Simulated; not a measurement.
# O2F4Sn4, r2SCAN: a self-consistent calculation at fixed positions

Program: an electronic-structure code (development build), plane waves with its own PAW datasets. The cell is a slab in vacuum. It was generated, and needn't be a real material.

## Input

Lengths are in Å, energies in eV and positions fractional. Keys for the starting density, mixing and convergence are left out.

```yaml
crystal:
  lattice:
    - [6.179409, 0.0, 0.0]
    - [0.8377, 6.235831, 0.0]
    - [0.0, 0.0, 21.37612269]
  atoms:
    - { symbol: O, position: [0.440178, 0.390396, 0.45109835] }
    - { symbol: O, position: [0.676251, 0.680778, 0.60236007] }
    - { symbol: F, position: [0.870963, 0.488962, 0.47635079] }
    - { symbol: F, position: [0.529479, 0.199013, 0.55723223] }
    - { symbol: F, position: [0.190877, 0.552113, 0.57944165] }
    - { symbol: F, position: [0.5178, 0.861108, 0.46870587] }
    - { symbol: Sn, position: [0.33911, 0.714371, 0.40766324] }
    - { symbol: Sn, position: [0.73263, 0.286407, 0.39763993] }
    - { symbol: Sn, position: [0.214411, 0.234983, 0.51484078] }
    - { symbol: Sn, position: [0.793189, 0.817847, 0.52104435] }
kpoints:
  mp_grid: { grid: [3, 3, 1], shift: [0.0, 0.5, 0.0] }
magnetization:
  spin_polarized: false
scf:
  occupations: { method: fermi_dirac }
  lower_state_search: "off"
hamiltonian:
  pseudopotentials: { kind: paw }
  xc: r2scan
efield:
  axis: 3
  dipole_correction: true
  amplitude: -0.118
basis:
  ecutwfc: 500
```

## Result

- Free energy: -28524.4225 eV per cell, -2852.4422 eV per atom (its zero depends on the PAW datasets)
- Energy extrapolated to zero smearing: -28524.2882 eV per cell
- Valence electrons: 96
- k-points at the start of the run: 5
- Spin: not polarised

Electrons near each atom are the smooth valence density's integral over a sphere (radii in Å: O 0.95, F 0.96, Sn 1.40). The spheres may overlap, only waves up to 11 Å⁻¹ are summed, and the values aren't ionic charges.

| Atom | Electrons |
|---|---|
| O 1 | 5.60 |
| O 2 | 5.31 |
| F 3 | 6.69 |
| F 4 | 6.67 |
| F 5 | 6.59 |
| F 6 | 6.80 |
| Sn 7 | 12.10 |
| Sn 8 | 11.98 |
| Sn 9 | 11.94 |
| Sn 10 | 12.09 |

Long-wave Fourier components of the smooth valence density, as its integral over the cell times exp(-iG·r), in electrons:

| h k l | d, Å | Re | Im |
|---|---|---|---|
| 0 0 1 | 21.376 | -86.8 | -7.25 |
| 0 0 2 | 10.688 | 62.8 | 10.6 |
| 0 0 3 | 7.125 | -33.4 | -8.59 |
| 0 1 0 | 6.236 | -12.9 | 1.01 |
| 1 0 0 | 6.124 | -15.8 | 5.18 |
| 0 1 1 | 5.986 | 7.63 | 0.90 |
| 0 1 -1 | 5.986 | 13.5 | -1.93 |
| 1 0 1 | 5.888 | 14.3 | 0.18 |
| 1 0 -1 | 5.888 | 12.6 | -8.32 |
| 0 1 2 | 5.386 | -0.68 | -3.45 |
| 0 1 -2 | 5.386 | -8.33 | 1.90 |
| 0 0 4 | 5.344 | 8.19 | 2.66 |
| 1 0 2 | 5.314 | -8.74 | -5.74 |
| 1 0 -2 | 5.314 | -6.12 | 8.76 |

This state isn't known to be the ground state.
